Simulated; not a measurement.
# Ba2FeMoO6, LDA +U: a self-consistent calculation at fixed positions

Program: an electronic-structure code (development build), plane waves with its own PAW datasets. The cell is a known structure type with other elements put in, at an estimated volume. It was generated, and needn't be a real material.

## Input

Lengths are in Å, energies in eV and positions fractional. Keys for the starting density, mixing and convergence are left out.

```yaml
crystal:
  lattice:
    - [0.0, 4.01791687, 4.01791687]
    - [4.01791687, 0.0, 4.01791687]
    - [4.01791687, 4.01791687, 0.0]
  atoms:
    - { symbol: Ba, position: [0.25, 0.25, 0.25] }
    - { symbol: Ba, position: [0.75, 0.75, 0.75] }
    - { symbol: Fe, position: [0.0, 0.0, 0.0] }
    - { symbol: Mo, position: [0.5, 0.5, 0.5] }
    - { symbol: O, position: [0.72814, 0.27186, 0.27186] }
    - { symbol: O, position: [0.27186, 0.72814, 0.27186] }
    - { symbol: O, position: [0.27186, 0.72814, 0.72814] }
    - { symbol: O, position: [0.72814, 0.27186, 0.72814] }
    - { symbol: O, position: [0.27186, 0.27186, 0.72814] }
    - { symbol: O, position: [0.72814, 0.72814, 0.27186] }
kpoints:
  mp_grid: { grid: [4, 4, 4], shift: [0.0, 0.0, 0.0] }
magnetization:
  spin_polarized: false
scf:
  occupations: { method: fermi_dirac, width: 0.0349 }
hamiltonian:
  pseudopotentials: { kind: paw }
  xc: lda
  hubbard:
    projectors: all-electron-ortho-atomic
    sites: [{ species: Fe, l: d, u_eff: 2.42 }]
basis:
  ecutwfc: 420
```

## Result

- Free energy: -24158.9912 eV per cell, -2415.8991 eV per atom (its zero depends on the PAW datasets)
- Energy extrapolated to zero smearing: -24158.9912 eV per cell
- Valence electrons: 86
- k-points at the start of the run: 8
- Spin: not polarised

Electrons near each atom are the smooth valence density's integral over a sphere (radii in Å: Ba 1.40, Fe 1.40, Mo 1.40, O 0.95). The spheres may overlap, only waves up to 11 Å⁻¹ are summed, and the values aren't ionic charges.

| Atom | Electrons |
|---|---|
| Ba 1 | 7.40 |
| Ba 2 | 7.40 |
| Fe 3 | 15.40 |
| Mo 4 | 14.84 |
| O 5 | 5.74 |
| O 6 | 5.74 |
| O 7 | 5.74 |
| O 8 | 5.74 |
| O 9 | 5.74 |
| O 10 | 5.74 |

Eigenvalues of the Hubbard occupation matrices (for one spin):

- Fe 3 3d: 0.19 0.19 0.98 0.98 0.98

Long-wave Fourier components of the smooth valence density, as its integral over the cell times exp(-iG·r), in electrons:

| h k l | d, Å | Re | Im |
|---|---|---|---|
| 0 0 1 | 4.639 | -1.22 | 0.00 |
| 0 1 0 | 4.639 | -1.22 | 0.00 |
| 1 0 0 | 4.639 | -1.22 | 0.00 |
| 1 1 1 | 4.639 | -1.22 | 0.00 |
| 0 1 1 | 4.018 | 22.6 | 0.00 |
| 1 0 1 | 4.018 | 22.6 | 0.00 |
| 1 1 0 | 4.018 | 22.6 | 0.00 |
| 0 1 -1 | 2.841 | 16.2 | 0.00 |
| 1 0 -1 | 2.841 | 16.2 | 0.00 |
| 1 1 2 | 2.841 | 16.2 | 0.00 |
| 1 -1 0 | 2.841 | 16.2 | 0.00 |
| 1 2 1 | 2.841 | 16.2 | 0.00 |
| 2 1 1 | 2.841 | 16.2 | 0.00 |
| 0 1 2 | 2.423 | 5.04 | 0.00 |

This state isn't known to be the ground state.
